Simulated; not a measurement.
# Mn2Si2Gd, r2SCAN: a self-consistent calculation at fixed positions

Program: an electronic-structure code (development build), plane waves with its own PAW datasets. The cell is a known structure type with other elements put in, then strained and with its atoms displaced. It was generated, and needn't be a real material.

## Input

Lengths are in Å, energies in eV and positions fractional. Keys for the starting density, mixing and convergence are left out.

```yaml
crystal:
  lattice:
    - [0.160409, 4.250968, -0.011266]
    - [4.122255, 0.160409, 0.045305]
    - [2.082413, 2.22034, -5.527239]
  atoms:
    - { symbol: Mn, position: [0.7035, 0.260168, 0.490633] }
    - { symbol: Mn, position: [0.233755, 0.697273, 0.521728] }
    - { symbol: Si, position: [0.32717, 0.391304, 0.25847] }
    - { symbol: Si, position: [0.60275, 0.689965, 0.768534] }
    - { symbol: Gd, position: [0.995707, 0.927783, 0.033048] }
kpoints:
  mp_grid: { grid: [5, 5, 3], shift: [0.0, 0.5, 0.0] }
magnetization:
  spin_polarized: false
scf:
  occupations: { method: fermi_dirac }
  lower_state_search: standard
hamiltonian:
  pseudopotentials: { kind: paw }
  xc: r2scan
basis:
  ecutwfc: 500
```

## Result

- Free energy: -18423.4706 eV per cell, -3684.6941 eV per atom (its zero depends on the PAW datasets)
- Energy extrapolated to zero smearing: -18423.3091 eV per cell
- Valence electrons: 56
- k-points at the start of the run: 38
- Spin: not polarised

Electrons near each atom are the smooth valence density's integral over a sphere (radii in Å: Mn 1.40, Si 1.40, Gd 1.40). The spheres may overlap, only waves up to 11 Å⁻¹ are summed, and the values aren't ionic charges.

| Atom | Electrons |
|---|---|
| Mn 1 | 14.45 |
| Mn 2 | 14.42 |
| Si 3 | 3.47 |
| Si 4 | 3.36 |
| Gd 5 | 15.80 |

Long-wave Fourier components of the smooth valence density, as its integral over the cell times exp(-iG·r), in electrons:

| h k l | d, Å | Re | Im |
|---|---|---|---|
| 0 0 1 | 5.543 | -11.8 | -2.07 |
| 1 0 1 | 3.970 | 14.2 | -2.03 |
| 1 0 0 | 3.953 | 8.10 | -0.69 |
| 0 1 0 | 3.884 | 4.54 | 5.55 |
| 0 1 1 | 3.829 | 11.7 | 4.38 |
| 1 1 1 | 3.072 | -7.67 | -3.51 |
| 1 -1 0 | 2.846 | -8.53 | -4.51 |
| 1 0 2 | 2.795 | 4.51 | -4.40 |
| 0 1 -1 | 2.779 | 14.7 | 6.76 |
| 1 0 -1 | 2.777 | 10.7 | 2.62 |
| 0 0 2 | 2.772 | 26.4 | -5.12 |
| 0 1 2 | 2.719 | 10.3 | -0.01 |
| 1 1 0 | 2.701 | 26.3 | 10.7 |
| 1 1 2 | 2.674 | 28.4 | 5.37 |

This state isn't known to be the ground state.
